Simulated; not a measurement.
# Ni4H2, PBE: a self-consistent calculation at fixed positions

Program: an electronic-structure code (development build), plane waves with its own PAW datasets. The cell is strained, with displaced atoms. It was generated, and needn't be a real material.

## Input

Lengths are in Å, energies in eV and positions fractional. Keys for the starting density, mixing and convergence are left out.

```yaml
crystal:
  lattice:
    - [4.12735, 2.395056, -0.021036]
    - [-1.344165, 2.340291, 0.015988]
    - [2.705623, 0.040037, 4.492106]
  atoms:
    - { symbol: Ni, position: [0.416033, 0.828586, 0.845205] }
    - { symbol: Ni, position: [0.96873, 0.467248, 0.840446] }
    - { symbol: Ni, position: [0.987008, 0.606513, 0.313225] }
    - { symbol: Ni, position: [0.524287, 0.1542, 0.246314] }
    - { symbol: H, position: [0.45842, 0.590718, 0.052016] }
    - { symbol: H, position: [0.934064, 0.100248, 0.044474] }
kpoints:
  mp_grid: { grid: [4, 7, 4], shift: [0.0, 0.5, 0.0] }
magnetization:
  spin_polarized: false
scf:
  occupations: { method: fermi_dirac }
  lower_state_search: "off"
hamiltonian:
  pseudopotentials: { kind: paw }
  xc: pbe
basis:
  ecutwfc: 420
```

## Result

- Free energy: -23388.9542 eV per cell, -3898.1590 eV per atom (its zero depends on the PAW datasets)
- Energy extrapolated to zero smearing: -23388.8167 eV per cell
- Valence electrons: 74
- k-points at the start of the run: 58
- Spin: not polarised

Electrons near each atom are the smooth valence density's integral over a sphere (radii in Å: Ni 1.38, H 0.66). The spheres may overlap, only waves up to 11 Å⁻¹ are summed, and the values aren't ionic charges.

| Atom | Electrons |
|---|---|
| Ni 1 | 17.77 |
| Ni 2 | 17.77 |
| Ni 3 | 17.46 |
| Ni 4 | 17.72 |
| H 5 | 0.75 |
| H 6 | 0.73 |

Long-wave Fourier components of the smooth valence density, as its integral over the cell times exp(-iG·r), in electrons:

| h k l | d, Å | Re | Im |
|---|---|---|---|
| 0 0 1 | 4.510 | 13.1 | -4.45 |
| 1 0 0 | 4.233 | 1.89 | -1.04 |
| 1 0 1 | 4.203 | 1.71 | -0.23 |
| 0 1 0 | 2.594 | -9.12 | 5.92 |
| 0 1 -1 | 2.577 | 10.8 | 5.03 |
| 1 0 -1 | 2.554 | -10.6 | -4.79 |
| 1 0 2 | 2.534 | 5.40 | 9.26 |
| 2 0 1 | 2.386 | -8.28 | -0.24 |
| 1 1 0 | 2.354 | -24.5 | 0.48 |
| 1 -1 1 | 2.345 | -29.3 | 4.87 |
| 0 0 2 | 2.255 | -27.6 | 28.2 |
| 2 0 0 | 2.117 | 37.4 | 12.7 |
| 2 0 2 | 2.101 | -37.3 | 18.2 |
| 1 -1 0 | 2.093 | -35.1 | -8.81 |

This state isn't known to be the ground state.
